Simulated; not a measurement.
# C4O8, a composed functional: a self-consistent calculation at fixed positions

Program: an electronic-structure code (development build), plane waves with its own PAW datasets. The cell is strained, with displaced atoms. It was generated, and needn't be a real material.

## Input

Lengths are in Å, energies in eV and positions fractional. Keys for the starting density, mixing and convergence are left out.

```yaml
crystal:
  lattice:
    - [5.79045307, 0.00896616, -0.00451081]
    - [0.00896616, 5.7887263, -0.01549029]
    - [-0.00451081, -0.01549029, 5.78630562]
  atoms:
    - { symbol: C, position: [0.00060876, 0.00067018, 0.98762633] }
    - { symbol: C, position: [0.50870488, 0.00315495, 0.51371805] }
    - { symbol: C, position: [0.48302295, 0.50407525, 0.00695771] }
    - { symbol: C, position: [0.99933235, 0.51059536, 0.50723871] }
    - { symbol: O, position: [0.10122694, 0.11494065, 0.10913663] }
    - { symbol: O, position: [0.39619693, 0.90049194, 0.61196763] }
    - { symbol: O, position: [0.60150768, 0.36889361, 0.89149786] }
    - { symbol: O, position: [0.89710593, 0.6018638, 0.40480369] }
    - { symbol: O, position: [0.87877457, 0.89357964, 0.89181446] }
    - { symbol: O, position: [0.61010076, 0.11651786, 0.38651849] }
    - { symbol: O, position: [0.39113086, 0.60680852, 0.10274837] }
    - { symbol: O, position: [0.10038435, 0.37693238, 0.61993696] }
kpoints:
  mp_grid: { grid: [3, 3, 3], shift: [0.0, 0.0, 0.0] }
magnetization:
  spin_polarized: false
scf:
  occupations: { method: fermi_dirac, width: 0.0337 }
  lower_state_search: "off"
hamiltonian:
  pseudopotentials: { kind: paw }
  xc: { exchange: { rpbe: 0.87, slater: 0.13 }, correlation: lyp }
basis:
  ecutwfc: 420
```

## Result

- Free energy: -5528.7106 eV per cell, -460.7259 eV per atom (its zero depends on the PAW datasets)
- Energy extrapolated to zero smearing: -5528.7106 eV per cell
- Valence electrons: 64
- k-points at the start of the run: 14
- Spin: not polarised

Electrons near each atom are the smooth valence density's integral over a sphere (radii in Å: C 1.06, O 0.95). The spheres may overlap, only waves up to 11 Å⁻¹ are summed, and the values aren't ionic charges.

| Atom | Electrons |
|---|---|
| C 1 | 6.62 |
| C 2 | 6.70 |
| C 3 | 6.81 |
| C 4 | 7.00 |
| O 5 | 6.09 |
| O 6 | 6.24 |
| O 7 | 5.90 |
| O 8 | 6.38 |
| O 9 | 6.16 |
| O 10 | 6.04 |
| O 11 | 6.42 |
| O 12 | 6.02 |

Long-wave Fourier components of the smooth valence density, as its integral over the cell times exp(-iG·r), in electrons:

| h k l | d, Å | Re | Im |
|---|---|---|---|
| 1 0 0 | 5.790 | -0.03 | 0.47 |
| 0 1 0 | 5.789 | 0.62 | -1.88 |
| 0 0 1 | 5.786 | 0.30 | 1.36 |
| 0 1 -1 | 4.103 | 0.06 | -0.80 |
| 1 1 0 | 4.100 | -0.49 | 1.05 |
| 1 0 -1 | 4.096 | -0.56 | -0.84 |
| 1 0 1 | 4.090 | -0.70 | -0.46 |
| 1 -1 0 | 4.088 | -0.69 | 0.83 |
| 0 1 1 | 4.081 | 0.37 | 0.37 |
| 1 1 -1 | 3.353 | 26.4 | 2.39 |
| 1 -1 1 | 3.343 | 26.1 | 1.31 |
| 1 1 1 | 3.338 | 26.4 | -0.25 |
| 1 -1 -1 | 3.334 | 26.2 | 1.82 |
| 2 0 0 | 2.895 | 15.9 | 0.54 |

This state isn't known to be the ground state.
